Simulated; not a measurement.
# Nd4Sn2Zn10, PBE: a self-consistent calculation at fixed positions

Program: an electronic-structure code (development build), plane waves with its own PAW datasets. The cell is disordered. It was generated, and needn't be a real material.

## Input

Lengths are in Å, energies in eV and positions fractional. Keys for the starting density, mixing and convergence are left out.

```yaml
crystal:
  lattice:
    - [6.694553, -0.177811, 0.109469]
    - [0.219193, 6.713842, -0.522498]
    - [-0.412061, 1.546933, 7.343766]
  atoms:
    - { symbol: Nd, position: [0.740907, 0.89581, 0.619123] }
    - { symbol: Nd, position: [0.240889, 0.282853, 0.822691] }
    - { symbol: Nd, position: [0.200388, 0.534359, 0.179242] }
    - { symbol: Nd, position: [0.483054, 0.928583, 0.226658] }
    - { symbol: Sn, position: [0.295356, 0.979004, 0.573472] }
    - { symbol: Sn, position: [0.079151, 0.860468, 0.880888] }
    - { symbol: Zn, position: [0.879128, 0.957335, 0.1233] }
    - { symbol: Zn, position: [0.116452, 0.126128, 0.286505] }
    - { symbol: Zn, position: [0.841094, 0.651119, 0.343792] }
    - { symbol: Zn, position: [0.661349, 0.157505, 0.894327] }
    - { symbol: Zn, position: [0.441263, 0.809374, 0.873414] }
    - { symbol: Zn, position: [0.101003, 0.65582, 0.615175] }
    - { symbol: Zn, position: [0.673342, 0.320628, 0.515974] }
    - { symbol: Zn, position: [0.442466, 0.598131, 0.531534] }
    - { symbol: Zn, position: [0.576695, 0.482105, 0.991638] }
    - { symbol: Zn, position: [0.836434, 0.463171, 0.77178] }
kpoints:
  mp_grid: { grid: [3, 3, 3], shift: [0.5, 0.5, 0.0] }
magnetization:
  spin_polarized: false
scf:
  occupations: { method: fermi_dirac }
  lower_state_search: "off"
hamiltonian:
  pseudopotentials: { kind: paw }
  xc: pbe
basis:
  ecutwfc: 420
```

## Result

- Free energy: -74553.6378 eV per cell, -4659.6024 eV per atom (its zero depends on the PAW datasets)
- Energy extrapolated to zero smearing: -74552.4694 eV per cell
- Valence electrons: 204
- k-points at the start of the run: 14
- Spin: not polarised

Electrons near each atom are the smooth valence density's integral over a sphere (radii in Å: Nd 1.40, Sn 1.40, Zn 1.40). The spheres may overlap, only waves up to 11 Å⁻¹ are summed, and the values aren't ionic charges.

| Atom | Electrons |
|---|---|
| Nd 1 | 11.71 |
| Nd 2 | 11.65 |
| Nd 3 | 11.61 |
| Nd 4 | 11.68 |
| Sn 5 | 12.65 |
| Sn 6 | 12.67 |
| Zn 7 | 11.53 |
| Zn 8 | 11.38 |
| Zn 9 | 11.30 |
| Zn 10 | 11.43 |
| Zn 11 | 11.64 |
| Zn 12 | 11.67 |
| Zn 13 | 11.20 |
| Zn 14 | 11.43 |
| Zn 15 | 11.31 |
| Zn 16 | 11.43 |

Long-wave Fourier components of the smooth valence density, as its integral over the cell times exp(-iG·r), in electrons:

| h k l | d, Å | Re | Im |
|---|---|---|---|
| 0 0 1 | 7.447 | -0.51 | 19.7 |
| 1 0 0 | 6.691 | -5.32 | -1.24 |
| 0 1 0 | 6.682 | 6.58 | 21.2 |
| 0 1 1 | 5.324 | 8.17 | -14.2 |
| 1 0 -1 | 5.093 | 1.31 | 7.52 |
| 1 0 1 | 4.869 | -2.06 | -6.45 |
| 1 1 0 | 4.753 | 9.48 | -1.40 |
| 1 -1 0 | 4.703 | -4.35 | -10.4 |
| 0 1 -1 | 4.685 | 5.85 | -1.78 |
| 1 -1 -1 | 4.215 | -7.19 | 27.5 |
| 1 1 1 | 4.118 | 9.12 | 18.5 |
| 1 1 -1 | 3.904 | 8.34 | -0.23 |
| 1 -1 1 | 3.775 | 18.7 | -8.85 |
| 0 0 2 | 3.724 | -1.34 | 1.98 |

This state isn't known to be the ground state.
